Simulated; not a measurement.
# Sr2Br2H2, PBEsol: a self-consistent calculation at fixed positions

Program: an electronic-structure code (development build), plane waves with its own PAW datasets. The cell is a known structure type with other elements put in, at an estimated volume. It was generated, and needn't be a real material.

## Input

Lengths are in Å, energies in eV and positions fractional. Keys for the starting density, mixing and convergence are left out.

```yaml
crystal:
  lattice:
    - [4.218148, 0.0, 0.0]
    - [0.0, 4.218148, 0.0]
    - [0.0, 0.0, 7.152869]
  atoms:
    - { symbol: Sr, position: [0.25, 0.25, 0.204] }
    - { symbol: Sr, position: [0.75, 0.75, 0.796] }
    - { symbol: Br, position: [0.25, 0.25, 0.6478] }
    - { symbol: Br, position: [0.75, 0.75, 0.3522] }
    - { symbol: H, position: [0.75, 0.25, 0.0] }
    - { symbol: H, position: [0.25, 0.75, 0.0] }
kpoints:
  mp_grid: { grid: [4, 4, 3], shift: [0.0, 0.0, 0.0] }
magnetization:
  spin_polarized: false
scf:
  occupations: { method: gaussian, width: 0.0326 }
  lower_state_search: "off"
hamiltonian:
  pseudopotentials: { kind: paw }
  xc: pbesol
basis:
  ecutwfc: 420
```

## Result

- Free energy: -12497.1654 eV per cell, -2082.8609 eV per atom (its zero depends on the PAW datasets)
- Energy extrapolated to zero smearing: -12497.1654 eV per cell
- Valence electrons: 36
- k-points at the start of the run: 12
- Spin: not polarised

Electrons near each atom are the smooth valence density's integral over a sphere (radii in Å: Sr 1.40, Br 1.40, H 0.66). The spheres may overlap, only waves up to 11 Å⁻¹ are summed, and the values aren't ionic charges.

| Atom | Electrons |
|---|---|
| Sr 1 | 8.01 |
| Sr 2 | 8.01 |
| Br 3 | 6.13 |
| Br 4 | 6.13 |
| H 5 | 0.62 |
| H 6 | 0.62 |

Long-wave Fourier components of the smooth valence density, as its integral over the cell times exp(-iG·r), in electrons:

| h k l | d, Å | Re | Im |
|---|---|---|---|
| 0 0 1 | 7.153 | -0.40 | 0.00 |
| 0 1 1 | 3.633 | -4.60 | 0.00 |
| 0 1 -1 | 3.633 | 4.60 | 0.00 |
| 1 0 1 | 3.633 | -4.60 | 0.00 |
| 1 0 -1 | 3.633 | 4.60 | 0.00 |
| 0 0 2 | 3.576 | -9.61 | 0.00 |
| 1 1 0 | 2.983 | -13.3 | 0.00 |
| 1 -1 0 | 2.983 | 13.3 | 0.00 |
| 1 1 1 | 2.753 | 2.03 | 0.00 |
| 1 1 -1 | 2.753 | 2.03 | 0.00 |
| 1 -1 1 | 2.753 | -2.03 | 0.00 |
| 1 -1 -1 | 2.753 | -2.03 | 0.00 |
| 0 1 2 | 2.728 | -8.99 | 0.00 |
| 0 1 -2 | 2.728 | 8.99 | 0.00 |

This state isn't known to be the ground state.
